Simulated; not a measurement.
# NiZn, ωPBEh: a self-consistent calculation at fixed positions

Program: an electronic-structure code (development build), plane waves with its own PAW datasets. The cell is a known structure type with other elements put in, then strained and with its atoms displaced. It was generated, and needn't be a real material.

## Input

Lengths are in Å, energies in eV and positions fractional. Keys for the starting density, mixing and convergence are left out.

```yaml
crystal:
  lattice:
    - [2.982382, -0.007032, -0.00341]
    - [-0.007032, 2.895402, -0.062829]
    - [-0.00341, -0.062829, 2.816238]
  atoms:
    - { symbol: Ni, position: [0.008394, 0.973125, 0.00492], spin: 2.0 }
    - { symbol: Zn, position: [0.500098, 0.515917, 0.511138] }
kpoints:
  mp_grid: { grid: [6, 6, 6], shift: [0, 0, 0] }
magnetization:
  spin_polarized: true
scf:
  occupations: { method: fermi_dirac, width: 0.0122 }
hamiltonian:
  pseudopotentials: { kind: paw }
  xc: wpbeh
basis:
  ecutwfc: 420
```

## Result

- Free energy: -9157.7455 eV per cell, -4578.8728 eV per atom (its zero depends on the PAW datasets)
- Energy extrapolated to zero smearing: -9157.7455 eV per cell
- Valence electrons: 30
- k-points at the start of the run: 112
- Spin: collinear
- Total spin moment of the cell: about 0.4 μB

Electrons near each atom are the smooth valence density's integral over a sphere (radii in Å: Ni 1.38, Zn 1.40). The spheres may overlap, only waves up to 11 Å⁻¹ are summed, and the values aren't ionic charges. The spin moments are the program's own, from other spheres that don't overlap.

| Atom | Electrons | Spin moment, μB |
|---|---|---|
| Ni 1 | 17.79 | 0.50 |
| Zn 2 | 11.61 | -0.03 |

Long-wave Fourier components of the smooth valence density, as its integral over the cell times exp(-iG·r), in electrons:

| h k l | d, Å | Re | Im |
|---|---|---|---|
| 1 0 0 | 2.982 | 5.19 | -0.72 |
| 0 1 0 | 2.893 | 4.99 | 3.10 |
| 0 0 1 | 2.814 | 5.09 | 0.17 |
| 1 -1 0 | 2.082 | 17.2 | -1.73 |
| 1 1 0 | 2.072 | 17.3 | 0.59 |
| 0 1 -1 | 2.063 | 17.1 | 1.94 |
| 1 0 -1 | 2.049 | 17.2 | 0.22 |
| 1 0 1 | 2.044 | 17.2 | -1.35 |
| 0 1 1 | 1.974 | 16.5 | 0.36 |
| 1 -1 1 | 1.698 | 3.23 | -2.43 |
| 1 1 -1 | 1.696 | 3.41 | 1.49 |
| 1 -1 -1 | 1.650 | 3.31 | -2.57 |
| 1 1 1 | 1.643 | 3.42 | 1.65 |
| 2 0 0 | 1.491 | 12.6 | -0.83 |

This state isn't known to be the ground state.
